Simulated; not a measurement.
# S4CuNbSn2, PBE: a self-consistent calculation at fixed positions

Program: an electronic-structure code (development build), plane waves with its own PAW datasets. The cell is a crystal's, with a point defect. It was generated, and needn't be a real material.

## Input

Lengths are in Å, energies in eV and positions fractional. Keys for the starting density, mixing and convergence are left out.

```yaml
crystal:
  lattice:
    - [3.341487, 0.013934, -0.083415]
    - [-1.658677, 2.723739, 0.04866]
    - [-0.435896, 0.041949, 17.206992]
  atoms:
    - { symbol: S, position: [0.036533, 0.019285, 0.153608] }
    - { symbol: S, position: [0.936885, 0.960877, 0.654317] }
    - { symbol: S, position: [0.024369, 0.048451, 0.339644] }
    - { symbol: S, position: [0.867684, 0.950761, 0.832883] }
    - { symbol: Cu, position: [0.39317, 0.761632, 0.254201] }
    - { symbol: Nb, position: [0.698695, 0.30926, 0.746041] }
    - { symbol: Sn, position: [0.978184, 0.078737, 0.000539] }
    - { symbol: Sn, position: [0.926195, 0.979551, 0.512343] }
kpoints:
  mp_grid: { grid: [6, 7, 1], shift: [0.5, 0.0, 0.0] }
magnetization:
  spin_polarized: false
scf:
  occupations: { method: cold, width: 0.1007 }
  lower_state_search: "off"
hamiltonian:
  pseudopotentials: { kind: paw }
  xc: pbe
basis:
  ecutwfc: 420
```

## Result

- Free energy: -26834.6258 eV per cell, -3354.3282 eV per atom (its zero depends on the PAW datasets)
- Energy extrapolated to zero smearing: -26834.6270 eV per cell
- Valence electrons: 84
- k-points at the start of the run: 21
- Spin: not polarised

Electrons near each atom are the smooth valence density's integral over a sphere (radii in Å: S 1.32, Cu 1.40, Nb 1.40, Sn 1.40). The spheres may overlap, only waves up to 11 Å⁻¹ are summed, and the values aren't ionic charges.

| Atom | Electrons |
|---|---|
| S 1 | 5.16 |
| S 2 | 5.67 |
| S 3 | 5.20 |
| S 4 | 5.78 |
| Cu 5 | 18.58 |
| Nb 6 | 11.96 |
| Sn 7 | 12.14 |
| Sn 8 | 12.20 |

Long-wave Fourier components of the smooth valence density, as its integral over the cell times exp(-iG·r), in electrons:

| h k l | d, Å | Re | Im |
|---|---|---|---|
| 0 0 1 | 17.191 | -0.96 | -4.98 |
| 0 0 2 | 8.595 | -13.4 | -2.25 |
| 0 0 3 | 5.730 | 2.46 | 8.66 |
| 0 0 4 | 4.298 | 35.2 | -5.36 |
| 0 0 5 | 3.438 | -1.79 | -3.90 |
| 0 0 6 | 2.865 | 3.56 | -0.58 |
| 1 0 0 | 2.859 | 9.95 | 3.70 |
| 1 0 -1 | 2.839 | 18.9 | -11.0 |
| 1 -1 0 | 2.837 | 8.02 | 15.1 |
| 1 -1 -1 | 2.820 | -13.8 | -3.23 |
| 1 0 1 | 2.803 | -17.2 | 6.93 |
| 1 -1 1 | 2.779 | 12.0 | 7.00 |
| 1 0 -2 | 2.747 | 23.2 | 8.47 |
| 1 -1 -2 | 2.732 | 25.1 | 1.57 |

This state isn't known to be the ground state.
